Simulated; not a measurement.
# Br4Pb2, r2SCAN: a self-consistent calculation at fixed positions

Program: an electronic-structure code (development build), plane waves with its own PAW datasets. The cell is a known structure type with other elements put in, at an estimated volume. It was generated, and needn't be a real material. It carries a charge of +1 e.

## Input

Lengths are in Å, energies in eV and positions fractional. Keys for the starting density, mixing and convergence are left out.

```yaml
crystal:
  lattice:
    - [0.0, 0.0, 6.049166]
    - [6.077541, 0.0, 0.0]
    - [3.03877, 5.677573, -3.024583]
  atoms:
    - { symbol: Br, position: [0.11501, 0.09919, 0.23002] }
    - { symbol: Br, position: [0.88499, 0.90081, 0.76998] }
    - { symbol: Br, position: [0.38499, 0.32921, 0.76998] }
    - { symbol: Br, position: [0.61501, 0.67079, 0.23002] }
    - { symbol: Pb, position: [0.25, 0.0, 0.0] }
    - { symbol: Pb, position: [0.75, 0.0, 0.0] }
kpoints:
  mp_grid: { grid: [4, 4, 3], shift: [0.5, 0.0, 0.0] }
magnetization:
  spin_polarized: false
scf:
  occupations: { method: fermi_dirac }
  lower_state_search: "off"
hamiltonian:
  pseudopotentials: { kind: paw }
  xc: r2scan
total_charge: 1
basis:
  ecutwfc: 500
```

## Result

- Free energy: -35011.8874 eV per cell, -5835.3146 eV per atom (its zero depends on the PAW datasets)
- Energy extrapolated to zero smearing: -35011.8121 eV per cell
- Valence electrons: 55
- k-points at the start of the run: 24
- Spin: not polarised

Electrons near each atom are the smooth valence density's integral over a sphere (radii in Å: Br 1.40, Pb 1.40). The spheres may overlap, only waves up to 11 Å⁻¹ are summed, and the values aren't ionic charges.

| Atom | Electrons |
|---|---|
| Br 1 | 6.37 |
| Br 2 | 6.37 |
| Br 3 | 6.36 |
| Br 4 | 6.36 |
| Pb 5 | 12.59 |
| Pb 6 | 12.59 |

Long-wave Fourier components of the smooth valence density, as the integral over the cell of the density times exp(-iG·r), in electrons:

| h k l | d, Å | Re | Im |
|---|---|---|---|
| 0 0 1 | 5.678 | 25.3 | 0.00 |
| 0 1 0 | 5.358 | 25.6 | 0.00 |
| 0 1 1 | 5.358 | 25.6 | 0.00 |
| 1 -1 0 | 3.421 | 13.7 | 0.00 |
| 1 1 -1 | 3.421 | 13.7 | 0.00 |
| 1 -1 -2 | 3.421 | -13.7 | 0.00 |
| 1 1 1 | 3.421 | -13.7 | 0.00 |
| 0 1 -1 | 3.213 | 14.4 | 0.00 |
| 0 1 2 | 3.213 | 14.4 | 0.00 |
| 0 2 1 | 3.039 | 4.89 | 0.00 |
| 2 0 -1 | 3.025 | -3.47 | 0.00 |
| 0 0 2 | 2.839 | 4.42 | 0.00 |
| 0 2 0 | 2.679 | 12.2 | 0.00 |
| 0 2 2 | 2.679 | 12.2 | 0.00 |

This state isn't known to be the ground state.
